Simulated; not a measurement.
# Cu2Si2Pr2, PBE +U with spin-orbit coupling: a self-consistent calculation at fixed positions

Program: an electronic-structure code (development build), plane waves with its own PAW datasets. The cell is a known structure type with other elements put in, at an estimated volume. It was generated, and needn't be a real material.

## Input

Lengths are in Å, energies in eV and positions fractional. Keys for the starting density, mixing and convergence are left out.

```yaml
crystal:
  lattice:
    - [2.116999, 3.666749, 0.0]
    - [-2.116999, 3.666749, 0.0]
    - [0.0, 0.0, 7.573405]
  atoms:
    - { symbol: Cu, position: [0.3333, 0.3334, 0.25], spin: 1, spin_axis: [-0.70298, 0.70596, 0.08633] }
    - { symbol: Cu, position: [0.6666, 0.6667, 0.75], spin: 1, spin_axis: [-0.70298, 0.70596, 0.08633] }
    - { symbol: Si, position: [0.3333, 0.3334, 0.75] }
    - { symbol: Si, position: [0.6666, 0.6667, 0.25] }
    - { symbol: Pr, position: [0.0, 0.0, 0.0], spin: 2, spin_axis: [-0.70298, 0.70596, 0.08633] }
    - { symbol: Pr, position: [0.0, 0.0, 0.5], spin: 2, spin_axis: [-0.70298, 0.70596, 0.08633] }
kpoints:
  mp_grid: { grid: [5, 5, 3], shift: [0.0, 0.0, 0.5] }
magnetization:
  noncollinear: true
  spin_orbit: true
scf:
  occupations: { method: methfessel_paxton, width: 0.0369 }
hamiltonian:
  pseudopotentials: { kind: paw_fr }
  xc: pbe
  hubbard:
    projectors: all-electron-ortho-atomic
    sites:
      - { species: Cu, l: d, u_eff: 6.22 }
      - { species: Pr, l: f, u_eff: 2.72 }
basis:
  ecutwfc: 420
```

## Result

- Free energy: -28405.6880 eV per cell, -4734.2813 eV per atom (its zero depends on the PAW datasets)
- Energy extrapolated to zero smearing: -28405.6881 eV per cell
- Valence electrons: 72
- k-points at the start of the run: 75
- Spin: spinor wavefunctions
- Total spin moment of the cell: about (-1.9, 3.3, 0.0) μB

Electrons near each atom are the smooth valence density's integral over a sphere (radii in Å: Cu 1.40, Si 1.40, Pr 1.40). The spheres may overlap, only waves up to 11 Å⁻¹ are summed, and the values aren't ionic charges. The spin moments are the program's own, under a smooth weight round each atom that overlaps its neighbours', so an atom can show some of a neighbour's spin and they needn't add up to the total.

| Atom | Electrons | Spin moment (x, y, z), μB |
|---|---|---|
| Cu 1 | 18.75 | -0.01, 0.01, 0.00 |
| Cu 2 | 18.75 | -0.01, 0.01, 0.00 |
| Si 3 | 3.47 | 0.01, -0.02, 0.00 |
| Si 4 | 3.47 | 0.01, -0.02, 0.00 |
| Pr 5 | 10.40 | -0.84, 1.43, 0.00 |
| Pr 6 | 10.40 | -0.82, 1.44, 0.00 |

Eigenvalues of the Hubbard occupation matrices (spin and orbital together):

- Cu 1 3d: 0.97 0.97 0.97 0.97 0.98 0.98 0.98 0.98 0.98 0.99
- Cu 2 3d: 0.97 0.97 0.97 0.97 0.98 0.98 0.98 0.98 0.98 0.99
- Pr 5 4f: 0.01 0.01 0.01 0.01 0.01 0.01 0.02 0.02 0.02 0.02 0.03 0.03 0.99 0.99
- Pr 6 4f: 0.01 0.01 0.01 0.01 0.01 0.01 0.02 0.02 0.02 0.02 0.03 0.03 0.99 0.99

Long-wave Fourier components of the smooth valence density, as its integral over the cell times exp(-iG·r), in electrons:

| h k l | d, Å | Re | Im |
|---|---|---|---|
| 0 0 2 | 3.787 | -20.9 | 0.00 |
| 0 1 0 | 3.667 | -3.34 | 0.01 |
| 1 0 0 | 3.667 | -3.34 | -0.01 |
| 1 1 0 | 3.667 | -3.33 | 0.00 |
| 0 1 1 | 3.300 | -23.9 | 0.01 |
| 0 1 -1 | 3.300 | 23.9 | -0.01 |
| 1 0 1 | 3.300 | -23.9 | -0.01 |
| 1 0 -1 | 3.300 | 23.9 | 0.01 |
| 1 1 1 | 3.300 | 23.9 | 0.00 |
| 1 1 -1 | 3.300 | -23.9 | 0.00 |
| 0 1 2 | 2.634 | 23.4 | 0.00 |
| 0 1 -2 | 2.634 | 23.4 | 0.00 |
| 1 0 2 | 2.634 | 23.4 | 0.00 |
| 1 0 -2 | 2.634 | 23.4 | 0.00 |

This state isn't known to be the ground state. An open f shell has many self-consistent states, and a run often ends in a higher one.
